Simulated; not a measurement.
# ZnAgF3, PBE: a self-consistent calculation at fixed positions

Program: an electronic-structure code (development build), plane waves with its own PAW datasets. The cell matches entry 4119063 of the Crystallography Open Database, at 0.986 times its volume per atom.

## Input

Lengths are in Å, energies in eV and positions fractional. Keys for the starting density, mixing and convergence are left out.

```yaml
crystal:
  lattice:
    - [3.871674, 0.0, 0.0]
    - [0.0, 3.871674, 0.0]
    - [0.0, 0.0, 3.871674]
  atoms:
    - { symbol: Zn, position: [0.5, 0.5, 0.5] }
    - { symbol: Ag, position: [0.0, 0.0, 0.0] }
    - { symbol: F, position: [0.5, 0.5, 0.0] }
    - { symbol: F, position: [0.0, 0.5, 0.5] }
    - { symbol: F, position: [0.5, 0.0, 0.5] }
kpoints:
  mp_grid: { grid: [5, 5, 5], shift: [0.0, 0.0, 0.0] }
magnetization:
  spin_polarized: false
scf:
  occupations: { method: fermi_dirac }
  lower_state_search: "off"
hamiltonian:
  pseudopotentials: { kind: paw }
  xc: pbe
basis:
  ecutwfc: 420
```

## Result

- Free energy: -13334.5117 eV per cell, -2666.9023 eV per atom (its zero depends on the PAW datasets)
- Energy extrapolated to zero smearing: -13334.5117 eV per cell
- Valence electrons: 52
- k-points at the start of the run: 10
- Spin: not polarised

Electrons near each atom are the smooth valence density's integral over a sphere (radii in Å: Zn 1.40, Ag 1.40, F 0.96). The spheres may overlap, only waves up to 11 Å⁻¹ are summed, and the values aren't ionic charges.

| Atom | Electrons |
|---|---|
| Zn 1 | 12.32 |
| Ag 2 | 17.67 |
| F 3 | 6.75 |
| F 4 | 6.75 |
| F 5 | 6.75 |

Long-wave Fourier components of the smooth valence density, as its integral over the cell times exp(-iG·r), in electrons:

| h k l | d, Å | Re | Im |
|---|---|---|---|
| 0 0 1 | 3.872 | -0.82 | 0.00 |
| 0 1 0 | 3.872 | -0.82 | 0.00 |
| 1 0 0 | 3.872 | -0.82 | 0.00 |
| 0 1 1 | 2.738 | 14.6 | 0.00 |
| 0 1 -1 | 2.738 | 14.6 | 0.00 |
| 1 0 1 | 2.738 | 14.6 | 0.00 |
| 1 0 -1 | 2.738 | 14.6 | 0.00 |
| 1 1 0 | 2.738 | 14.6 | 0.00 |
| 1 -1 0 | 2.738 | 14.6 | 0.00 |
| 1 1 1 | 2.235 | 16.1 | 0.00 |
| 1 1 -1 | 2.235 | 16.1 | 0.00 |
| 1 -1 1 | 2.235 | 16.1 | 0.00 |
| 1 -1 -1 | 2.235 | 16.1 | 0.00 |
| 0 0 2 | 1.936 | 26.0 | 0.00 |

This state isn't known to be the ground state.
